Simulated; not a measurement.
# Tl4S6, PBEsol: a self-consistent calculation at fixed positions

Program: an electronic-structure code (development build), plane waves with its own PAW datasets. The cell is a known structure type with other elements put in, then strained and with its atoms displaced. It was generated, and needn't be a real material.

## Input

Lengths are in Å, energies in eV and positions fractional. Keys for the starting density, mixing and convergence are left out.

```yaml
crystal:
  lattice:
    - [3.597651, 5.117485, -0.00127]
    - [3.59687, -5.116936, 0.001398]
    - [-0.000131, 0.001937, -7.433505]
  atoms:
    - { symbol: Tl, position: [0.578281, 0.424794, 0.323858] }
    - { symbol: Tl, position: [0.431147, 0.576332, 0.823531] }
    - { symbol: Tl, position: [0.101419, 0.896869, 0.053809] }
    - { symbol: Tl, position: [0.903232, 0.102343, 0.544159] }
    - { symbol: S, position: [0.796875, 0.219788, 0.005021] }
    - { symbol: S, position: [0.212358, 0.792841, 0.50597] }
    - { symbol: S, position: [0.062675, 0.384049, 0.168605] }
    - { symbol: S, position: [0.934811, 0.605044, 0.664195] }
    - { symbol: S, position: [0.60653, 0.938279, 0.161568] }
    - { symbol: S, position: [0.400418, 0.069264, 0.665191] }
kpoints:
  mp_grid: { grid: [3, 3, 3], shift: [0.5, 0.5, 0.0] }
magnetization:
  spin_polarized: false
scf:
  occupations: { method: fermi_dirac, width: 0.0567 }
  lower_state_search: "off"
hamiltonian:
  pseudopotentials: { kind: paw }
  xc: pbesol
basis:
  ecutwfc: 420
```

## Result

- Free energy: -50493.5889 eV per cell, -5049.3589 eV per atom (its zero depends on the PAW datasets)
- Energy extrapolated to zero smearing: -50493.5887 eV per cell
- Valence electrons: 88
- k-points at the start of the run: 14
- Spin: not polarised

Electrons near each atom are the smooth valence density's integral over a sphere (radii in Å: Tl 1.40, S 1.32). The spheres may overlap, only waves up to 11 Å⁻¹ are summed, and the values aren't ionic charges.

| Atom | Electrons |
|---|---|
| Tl 1 | 11.12 |
| Tl 2 | 11.12 |
| Tl 3 | 11.14 |
| Tl 4 | 11.15 |
| S 5 | 5.49 |
| S 6 | 5.43 |
| S 7 | 5.36 |
| S 8 | 5.28 |
| S 9 | 5.27 |
| S 10 | 5.28 |

Long-wave Fourier components of the smooth valence density, as its integral over the cell times exp(-iG·r), in electrons:

| h k l | d, Å | Re | Im |
|---|---|---|---|
| 0 0 1 | 7.434 | -0.26 | -0.63 |
| 1 0 0 | 5.886 | 2.02 | 0.49 |
| 0 1 0 | 5.885 | 1.79 | -0.44 |
| 1 -1 0 | 5.117 | 1.60 | -0.39 |
| 1 0 1 | 4.615 | 5.77 | -6.44 |
| 0 1 -1 | 4.615 | 6.25 | 6.54 |
| 1 0 -1 | 4.614 | -6.29 | -4.76 |
| 0 1 1 | 4.614 | -6.59 | 5.47 |
| 1 -1 1 | 4.216 | -6.54 | 0.84 |
| 1 -1 -1 | 4.214 | 6.30 | 0.59 |
| 0 0 2 | 3.717 | 3.69 | -9.02 |
| 1 1 0 | 3.597 | 26.1 | -1.16 |
| 1 1 -1 | 3.238 | -0.07 | 0.43 |
| 1 1 1 | 3.238 | -0.10 | -0.65 |

This state isn't known to be the ground state.
